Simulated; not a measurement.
# Cs2O4Cu6, PBE +U: a self-consistent calculation at fixed positions

Program: an electronic-structure code (development build), plane waves with its own PAW datasets. The cell matches entry 1534985 of the Crystallography Open Database, at 1.039 times its volume per atom.

## Input

Lengths are in Å, energies in eV and positions fractional. Keys for the starting density, mixing and convergence are left out.

```yaml
crystal:
  lattice:
    - [5.31672783, 0.0, 0.0]
    - [-5.31672783, 9.20883591, 0.0]
    - [0.0, 0.0, 5.51116817]
  atoms:
    - { symbol: Cs, position: [0.0, 0.0, 0.5] }
    - { symbol: Cs, position: [0.0, 0.5, 0.5] }
    - { symbol: O, position: [0.3333, 0.33335, 0.19] }
    - { symbol: O, position: [0.3333, 0.83335, 0.19] }
    - { symbol: O, position: [0.6667, 0.16665, 0.81] }
    - { symbol: O, position: [0.6667, 0.66665, 0.81] }
    - { symbol: Cu, position: [0.5, 0.25, 0.0] }
    - { symbol: Cu, position: [0.5, 0.75, 0.0] }
    - { symbol: Cu, position: [0.5, 0.0, 0.0] }
    - { symbol: Cu, position: [0.5, 0.5, 0.0] }
    - { symbol: Cu, position: [0.0, 0.25, 0.0] }
    - { symbol: Cu, position: [0.0, 0.75, 0.0] }
kpoints:
  mp_grid: { grid: [4, 2, 3], shift: [0.0, 0.5, 0.0] }
magnetization:
  spin_polarized: true
scf:
  occupations: { method: fermi_dirac, width: 0.0395 }
hamiltonian:
  pseudopotentials: { kind: paw }
  xc: pbe
  hubbard:
    projectors: all-electron-ortho-atomic
    sites: [{ species: Cu, l: d, u_eff: 5.79 }]
basis:
  ecutwfc: 420
```

## Result

- Free energy: -53356.7507 eV per cell, -4446.3959 eV per atom (its zero depends on the PAW datasets)
- Energy extrapolated to zero smearing: -53356.7507 eV per cell
- Valence electrons: 156
- k-points at the start of the run: 12
- Spin: collinear, with every site's spin moment under 0.01 μB

Electrons near each atom are the smooth valence density's integral over a sphere (radii in Å: Cs 1.40, O 0.95, Cu 1.40). The spheres may overlap, only waves up to 11 Å⁻¹ are summed, and the values aren't ionic charges.

| Atom | Electrons |
|---|---|
| Cs 1 | 6.70 |
| Cs 2 | 6.70 |
| O 3 | 5.64 |
| O 4 | 5.64 |
| O 5 | 5.64 |
| O 6 | 5.64 |
| Cu 7 | 19.10 |
| Cu 8 | 19.10 |
| Cu 9 | 19.10 |
| Cu 10 | 19.10 |
| Cu 11 | 19.10 |
| Cu 12 | 19.10 |

Long-wave Fourier components of the smooth valence density, as its integral over the cell times exp(-iG·r), in electrons:

| h k l | d, Å | Re | Im |
|---|---|---|---|
| 0 0 1 | 5.511 | 99.9 | 0.00 |
| 1 0 0 | 4.604 | -33.5 | 0.00 |
| 1 -2 0 | 4.604 | -33.5 | 0.00 |
| 0 2 0 | 4.604 | -33.5 | 0.00 |
| 1 0 1 | 3.534 | -58.3 | 0.00 |
| 1 0 -1 | 3.534 | -26.8 | 0.00 |
| 1 -2 1 | 3.534 | -26.8 | 0.00 |
| 1 -2 -1 | 3.534 | -58.3 | 0.00 |
| 0 2 1 | 3.534 | -26.8 | 0.00 |
| 0 2 -1 | 3.534 | -58.3 | 0.00 |
| 0 0 2 | 2.756 | 76.6 | 0.00 |
| 2 -2 0 | 2.658 | -6.80 | 0.00 |
| 1 2 0 | 2.658 | -6.80 | 0.00 |
| 1 -4 0 | 2.658 | -6.80 | 0.00 |

This state isn't known to be the ground state.
